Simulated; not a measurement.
# H4Ti2Fe2, a composed functional: a self-consistent calculation at fixed positions

Program: an electronic-structure code (development build), plane waves with its own PAW datasets. The cell is strained, with displaced atoms. It was generated, and needn't be a real material.

## Input

Lengths are in Å, energies in eV and positions fractional. Keys for the starting density, mixing and convergence are left out.

```yaml
crystal:
  lattice:
    - [4.792392, -0.013491, -0.008643]
    - [-0.600181, 4.743442, 0.004317]
    - [-0.005205, 0.001982, 2.890475]
  atoms:
    - { symbol: H, position: [0.988086, 0.978552, 0.01553] }
    - { symbol: Ti, position: [0.274301, 0.215556, 0.490571] }
    - { symbol: Ti, position: [0.71786, 0.758354, 0.469675] }
    - { symbol: H, position: [0.498059, 0.997788, 0.990082] }
    - { symbol: H, position: [0.995291, 0.499652, 0.519324] }
    - { symbol: H, position: [0.500093, 0.49885, 0.014851] }
    - { symbol: Fe, position: [0.187846, 0.730549, 0.971499] }
    - { symbol: Fe, position: [0.795878, 0.253274, 0.99981] }
kpoints:
  mp_grid: { grid: [3, 3, 4], shift: [0, 0, 0] }
magnetization:
  spin_polarized: false
scf:
  occupations: { method: fermi_dirac }
hamiltonian:
  pseudopotentials: { kind: paw }
  xc:
    exchange: pbe
    correlation: pbe
    exx: { coeff: 0.206, omega: 0.121 }
basis:
  ecutwfc: 420
```

## Result

The hybrid ran on the mesh above. Its free energy and density were then corrected to a 4×4×6 mesh, by adding the change that a PBE run showed between the two meshes.

- Free energy: -14019.5823 eV per cell, -1752.4478 eV per atom (its zero depends on the PAW datasets)
- Valence electrons: 60
- k-points at the start of the run: 19
- Spin: not polarised

Electrons near each atom are the smooth valence density's integral over a sphere (radii in Å: H 0.66, Ti 1.40, Fe 1.40). The spheres may overlap, only waves up to 11 Å⁻¹ are summed, and the values aren't ionic charges.

| Atom | Electrons |
|---|---|
| H 1 | 0.75 |
| Ti 2 | 10.90 |
| Ti 3 | 10.97 |
| H 4 | 0.69 |
| H 5 | 0.66 |
| H 6 | 0.67 |
| Fe 7 | 16.08 |
| Fe 8 | 16.03 |

Long-wave Fourier components of the smooth valence density, as its integral over the cell times exp(-iG·r), in electrons:

| h k l | d, Å | Re | Im |
|---|---|---|---|
| 1 0 0 | 4.753 | 5.90 | 0.47 |
| 0 1 0 | 4.742 | 0.57 | 0.23 |
| 1 -1 0 | 3.595 | -8.68 | -1.00 |
| 1 1 0 | 3.160 | 6.61 | 0.72 |
| 0 0 1 | 2.890 | 9.69 | 0.25 |
| 1 0 -1 | 2.473 | 5.25 | -0.36 |
| 0 1 1 | 2.470 | -2.96 | -0.58 |
| 0 1 -1 | 2.467 | -1.00 | 0.20 |
| 1 0 1 | 2.466 | 10.1 | 1.66 |
| 2 0 0 | 2.376 | -24.1 | -1.99 |
| 0 2 0 | 2.371 | -28.2 | -3.64 |
| 1 -1 -1 | 2.257 | -27.9 | 3.76 |
| 1 -1 1 | 2.249 | -26.6 | -2.49 |
| 2 -1 0 | 2.243 | -15.7 | -0.40 |

This state isn't known to be the ground state.
